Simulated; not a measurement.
# Fe2S6B2, a composed functional: a self-consistent calculation at fixed positions

Program: an electronic-structure code (development build), plane waves with its own PAW datasets. The cell is a known structure type with other elements put in, at an estimated volume. It was generated, and needn't be a real material.

## Input

Lengths are in Å, energies in eV and positions fractional. Keys for the starting density, mixing and convergence are left out.

```yaml
crystal:
  lattice:
    - [6.00089912, 0.0, 0.0]
    - [-3.00044956, 5.1969326, 0.0]
    - [0.0, 0.0, 5.14997194]
  atoms:
    - { symbol: Fe, position: [0.0, 0.0, 0.0] }
    - { symbol: Fe, position: [0.0, 0.0, 0.5] }
    - { symbol: S, position: [0.1655, 0.331, 0.25] }
    - { symbol: S, position: [0.8345, 0.1655, 0.75] }
    - { symbol: S, position: [0.669, 0.8345, 0.25] }
    - { symbol: S, position: [0.8345, 0.669, 0.75] }
    - { symbol: S, position: [0.1655, 0.8345, 0.25] }
    - { symbol: S, position: [0.331, 0.1655, 0.75] }
    - { symbol: B, position: [0.3333, 0.6667, 0.75] }
    - { symbol: B, position: [0.6666, 0.3333, 0.25] }
kpoints:
  mp_grid: { grid: [4, 4, 4], shift: [0.0, 0.0, 0.5] }
magnetization:
  spin_polarized: false
scf:
  occupations: { method: fermi_dirac, width: 0.061 }
  lower_state_search: "off"
hamiltonian:
  pseudopotentials: { kind: paw }
  xc: { exchange: b88, correlation: pbe }
basis:
  ecutwfc: 420
```

## Result

- Free energy: -14711.6031 eV per cell, -1471.1603 eV per atom (its zero depends on the PAW datasets)
- Energy extrapolated to zero smearing: -14711.5340 eV per cell
- Valence electrons: 74
- k-points at the start of the run: 14
- Spin: not polarised

Electrons near each atom are the smooth valence density's integral over a sphere (radii in Å: Fe 1.40, S 1.32, B 1.15). The spheres may overlap, only waves up to 11 Å⁻¹ are summed, and the values aren't ionic charges.

| Atom | Electrons |
|---|---|
| Fe 1 | 17.17 |
| Fe 2 | 17.17 |
| S 3 | 5.36 |
| S 4 | 5.36 |
| S 5 | 5.36 |
| S 6 | 5.36 |
| S 7 | 5.36 |
| S 8 | 5.36 |
| B 9 | 1.87 |
| B 10 | 1.87 |

Long-wave Fourier components of the smooth valence density, as its integral over the cell times exp(-iG·r), in electrons:

| h k l | d, Å | Re | Im |
|---|---|---|---|
| 0 1 0 | 5.197 | 30.8 | 0.00 |
| 1 0 0 | 5.197 | 30.8 | 0.00 |
| 1 -1 0 | 5.197 | 30.8 | 0.00 |
| 0 1 1 | 3.658 | 3.10 | 0.00 |
| 0 1 -1 | 3.658 | -3.10 | 0.00 |
| 1 0 1 | 3.658 | -3.10 | 0.00 |
| 1 0 -1 | 3.658 | 3.10 | 0.00 |
| 1 -1 1 | 3.658 | 3.10 | 0.00 |
| 1 -1 -1 | 3.658 | -3.10 | 0.00 |
| 1 1 0 | 3.001 | 19.9 | 0.00 |
| 1 -2 0 | 3.001 | 19.9 | 0.00 |
| 2 -1 0 | 3.000 | 19.9 | 0.00 |
| 0 2 0 | 2.599 | 14.4 | 0.00 |
| 2 0 0 | 2.599 | 14.4 | 0.00 |

This state isn't known to be the ground state.
